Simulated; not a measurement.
# H4S2, r2SCAN: a self-consistent calculation at fixed positions

Program: an electronic-structure code (development build), plane waves with its own PAW datasets. The cell is a known structure type with other elements put in, at an estimated volume, with no exact symmetry. It was generated, and needn't be a real material.

## Input

Lengths are in Å, energies in eV and positions fractional. Keys for the starting density, mixing and convergence are left out.

```yaml
crystal:
  lattice:
    - [-2.95181714, 6.06617726, 3.03224175]
    - [2.75616207, -0.03578381, 2.9081543]
    - [2.79438471, 2.99137563, -0.07400644]
  atoms:
    - { symbol: H, position: [0.131847, 0.442779, 0.261903] }
    - { symbol: H, position: [0.643633, 0.895024, 0.276412] }
    - { symbol: H, position: [0.351249, 0.155673, 0.820977] }
    - { symbol: H, position: [0.869815, 0.666109, 0.76703] }
    - { symbol: S, position: [0.964144, 0.993322, 0.031224] }
    - { symbol: S, position: [0.504834, 0.505719, 0.98146] }
kpoints:
  mp_grid: { grid: [3, 5, 5], shift: [0.5, 0.0, 0.5] }
magnetization:
  spin_polarized: false
scf:
  occupations: { method: gaussian, width: 0.016 }
  lower_state_search: "off"
hamiltonian:
  pseudopotentials: { kind: paw }
  xc: r2scan
basis:
  ecutwfc: 500
```

## Result

- Free energy: -1865.9053 eV per cell, -310.9842 eV per atom (its zero depends on the PAW datasets)
- Energy extrapolated to zero smearing: -1865.9053 eV per cell
- Valence electrons: 16
- k-points at the start of the run: 38
- Spin: not polarised

Electrons near each atom are the smooth valence density's integral over a sphere (radii in Å: H 0.66, S 1.32). The spheres may overlap, only waves up to 11 Å⁻¹ are summed, and the values aren't ionic charges.

| Atom | Electrons |
|---|---|
| H 1 | 0.36 |
| H 2 | 0.37 |
| H 3 | 0.37 |
| H 4 | 0.37 |
| S 5 | 4.81 |
| S 6 | 4.80 |

Long-wave Fourier components of the smooth valence density, as the integral over the cell of the density times exp(-iG·r), in electrons:

| h k l | d, Å | Re | Im |
|---|---|---|---|
| 1 0 0 | 6.928 | -0.03 | 1.26 |
| 1 0 1 | 3.614 | -0.04 | -0.37 |
| 0 1 0 | 3.537 | -0.07 | 0.45 |
| 2 0 0 | 3.464 | 5.52 | 1.20 |
| 0 0 1 | 3.426 | 6.17 | -0.28 |
| 0 1 1 | 3.378 | 0.12 | -0.83 |
| 1 -1 0 | 3.363 | 6.01 | 0.56 |
| 1 1 1 | 3.309 | 5.88 | 0.39 |
| 2 0 1 | 3.021 | 3.00 | 1.28 |
| 1 1 0 | 2.974 | 2.90 | 1.10 |
| 1 -1 -1 | 2.821 | 2.62 | -0.31 |
| 1 0 -1 | 2.716 | -0.22 | 0.93 |
| 2 1 1 | 2.705 | -0.09 | 0.57 |
| 2 -1 0 | 2.686 | -0.33 | 0.91 |

This state isn't known to be the ground state.
